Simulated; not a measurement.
# C8Ca4, r2SCAN: a self-consistent calculation at fixed positions

Program: an electronic-structure code (development build), plane waves with its own PAW datasets. The cell is strained, with displaced atoms. It was generated, and needn't be a real material.

## Input

Lengths are in Å, energies in eV and positions fractional. Keys for the starting density, mixing and convergence are left out.

```yaml
crystal:
  lattice:
    - [4.22439931, 5.87127708, 0.02391227]
    - [4.20424832, -5.87165415, 0.01066537]
    - [0.15588984, 0.22708137, -3.89700539]
  atoms:
    - { symbol: C, position: [0.3045803, 0.05817282, 0.81778521] }
    - { symbol: C, position: [0.69184923, 0.93939709, 0.18647031] }
    - { symbol: Ca, position: [0.51777868, 0.2406859, 0.27934254] }
    - { symbol: Ca, position: [0.49252498, 0.76065023, 0.72687557] }
    - { symbol: Ca, position: [0.98708728, 0.76813872, 0.22258469] }
    - { symbol: Ca, position: [0.01363783, 0.22575814, 0.78732793] }
    - { symbol: C, position: [0.18848276, 0.94975771, 0.6884905] }
    - { symbol: C, position: [0.8049939, 0.05474991, 0.31642602] }
    - { symbol: C, position: [0.74691483, 0.43226148, 0.67560194] }
    - { symbol: C, position: [0.25570801, 0.56899692, 0.32240257] }
    - { symbol: C, position: [0.74516702, 0.57033553, 0.80279949] }
    - { symbol: C, position: [0.2515423, 0.42940492, 0.19771673] }
kpoints:
  mp_grid: { grid: [3, 3, 5], shift: [0.5, 0.0, 0.0] }
magnetization:
  spin_polarized: false
scf:
  occupations: { method: fermi_dirac, width: 0.0801 }
  lower_state_search: "off"
hamiltonian:
  pseudopotentials: { kind: paw }
  xc: r2scan
basis:
  ecutwfc: 500
```

## Result

- Free energy: -9295.5630 eV per cell, -774.6302 eV per atom (its zero depends on the PAW datasets)
- Energy extrapolated to zero smearing: -9295.5630 eV per cell
- Valence electrons: 72
- k-points at the start of the run: 23
- Spin: not polarised

Electrons near each atom are the smooth valence density's integral over a sphere (radii in Å: C 1.06, Ca 1.40). The spheres may overlap, only waves up to 11 Å⁻¹ are summed, and the values aren't ionic charges.

| Atom | Electrons |
|---|---|
| C 1 | 4.72 |
| C 2 | 4.70 |
| Ca 3 | 8.41 |
| Ca 4 | 8.43 |
| Ca 5 | 8.40 |
| Ca 6 | 8.41 |
| C 7 | 4.74 |
| C 8 | 4.69 |
| C 9 | 4.65 |
| C 10 | 4.66 |
| C 11 | 4.65 |
| C 12 | 4.66 |

Long-wave Fourier components of the smooth valence density, as its integral over the cell times exp(-iG·r), in electrons:

| h k l | d, Å | Re | Im |
|---|---|---|---|
| 0 1 0 | 6.842 | 3.81 | 0.01 |
| 1 0 0 | 6.840 | -0.28 | 0.52 |
| 1 -1 0 | 5.862 | 2.00 | 0.05 |
| 1 1 0 | 4.212 | 0.99 | -0.13 |
| 0 0 1 | 3.898 | -0.19 | -0.05 |
| 1 -2 0 | 3.546 | 0.81 | 0.04 |
| 2 -1 0 | 3.545 | 6.30 | -0.59 |
| 1 0 1 | 3.481 | 4.01 | -0.30 |
| 0 2 0 | 3.421 | -9.19 | -0.44 |
| 2 0 0 | 3.420 | 5.05 | -1.14 |
| 0 1 -1 | 3.393 | 1.04 | -0.41 |
| 0 1 1 | 3.381 | 0.67 | 0.25 |
| 1 -1 1 | 3.335 | -1.65 | 1.25 |
| 1 0 -1 | 3.299 | 1.48 | -0.32 |

This state isn't known to be the ground state.
